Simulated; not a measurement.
# CrF6MgAu5Sn2S7, a composed functional: a self-consistent calculation at fixed positions

Program: an electronic-structure code (development build), plane waves with its own PAW datasets. The cell is a stack of two films. It was generated, and needn't be a real material.

## Input

Lengths are in Å, energies in eV and positions fractional. Keys for the starting density, mixing and convergence are left out.

```yaml
crystal:
  lattice:
    - [5.108071, -0.034117, -0.09687]
    - [-2.588032, 5.182825, -0.017951]
    - [-0.270451, -0.185998, 14.536654]
  atoms:
    - { symbol: Cr, position: [0.101462, 0.2718, 0.149218] }
    - { symbol: F, position: [0.433775, 0.31869, 0.086721] }
    - { symbol: F, position: [0.021847, 0.529411, 0.087237] }
    - { symbol: F, position: [0.840003, 0.958625, 0.097503] }
    - { symbol: F, position: [0.781951, 0.217938, 0.198965] }
    - { symbol: F, position: [0.152675, 0.003162, 0.19691] }
    - { symbol: F, position: [0.351305, 0.600689, 0.198929] }
    - { symbol: Mg, position: [0.764328, 0.592257, 0.031621] }
    - { symbol: Au, position: [0.104307, 0.413948, 0.599399] }
    - { symbol: Au, position: [0.966479, 0.203178, 0.910405] }
    - { symbol: Au, position: [0.168656, 0.608805, 0.295567] }
    - { symbol: Au, position: [0.776447, 0.801562, 0.495772] }
    - { symbol: Au, position: [0.383725, 0.018476, 0.70305] }
    - { symbol: Sn, position: [0.688416, 0.602551, 0.806508] }
    - { symbol: Sn, position: [0.494967, 0.214375, 0.401309] }
    - { symbol: S, position: [0.371686, 0.504809, 0.953353] }
    - { symbol: S, position: [0.480473, 0.732473, 0.6496] }
    - { symbol: S, position: [0.186077, 0.131615, 0.56265] }
    - { symbol: S, position: [0.768987, 0.294776, 0.762082] }
    - { symbol: S, position: [0.88192, 0.52889, 0.452505] }
    - { symbol: S, position: [0.105315, 0.931559, 0.855931] }
    - { symbol: S, position: [0.585793, 0.909123, 0.34133] }
kpoints:
  mp_grid: { grid: [4, 4, 2], shift: [0.0, 0.0, 0.5] }
magnetization:
  spin_polarized: false
scf:
  occupations: { method: fermi_dirac }
  lower_state_search: "off"
hamiltonian:
  pseudopotentials: { kind: paw }
  xc: { exchange: b88, correlation: vwn5 }
basis:
  ecutwfc: 420
```

## Result

- Free energy: -95327.3551 eV per cell, -4333.0616 eV per atom (its zero depends on the PAW datasets)
- Energy extrapolated to zero smearing: -95327.1113 eV per cell
- Valence electrons: 231
- k-points at the start of the run: 16
- Spin: not polarised

Electrons near each atom are the smooth valence density's integral over a sphere (radii in Å: Cr 1.40, F 0.96, Mg 1.40, Au 1.40, Sn 1.40, S 1.32). The spheres may overlap, only waves up to 11 Å⁻¹ are summed, and the values aren't ionic charges.

| Atom | Electrons |
|---|---|
| Cr 1 | 15.33 |
| F 2 | 6.80 |
| F 3 | 6.86 |
| F 4 | 6.77 |
| F 5 | 6.78 |
| F 6 | 6.73 |
| F 7 | 6.98 |
| Mg 8 | 10.28 |
| Au 9 | 18.61 |
| Au 10 | 18.33 |
| Au 11 | 18.58 |
| Au 12 | 18.38 |
| Au 13 | 18.54 |
| Sn 14 | 12.73 |
| Sn 15 | 12.73 |
| S 16 | 5.81 |
| S 17 | 6.12 |
| S 18 | 6.30 |
| S 19 | 6.15 |
| S 20 | 6.27 |
| S 21 | 5.79 |
| S 22 | 5.77 |

Long-wave Fourier components of the smooth valence density, as its integral over the cell times exp(-iG·r), in electrons:

| h k l | d, Å | Re | Im |
|---|---|---|---|
| 0 0 1 | 14.525 | -0.85 | -6.53 |
| 0 0 2 | 7.263 | -4.84 | -18.8 |
| 0 1 0 | 5.164 | -15.4 | -14.9 |
| 0 1 -1 | 4.906 | -10.2 | -30.4 |
| 0 0 3 | 4.842 | -16.0 | -0.97 |
| 0 1 1 | 4.826 | -5.94 | -6.53 |
| 1 -1 0 | 4.602 | 4.22 | 17.9 |
| 1 0 0 | 4.551 | 23.4 | -6.49 |
| 1 -1 -1 | 4.416 | 3.24 | -0.11 |
| 1 0 -1 | 4.400 | 28.5 | 15.1 |
| 1 -1 1 | 4.359 | 25.1 | 14.6 |
| 1 0 1 | 4.288 | 6.06 | -4.04 |
| 0 1 -2 | 4.261 | 1.70 | -4.46 |
| 0 1 2 | 4.158 | -18.6 | 2.43 |

This state isn't known to be the ground state.
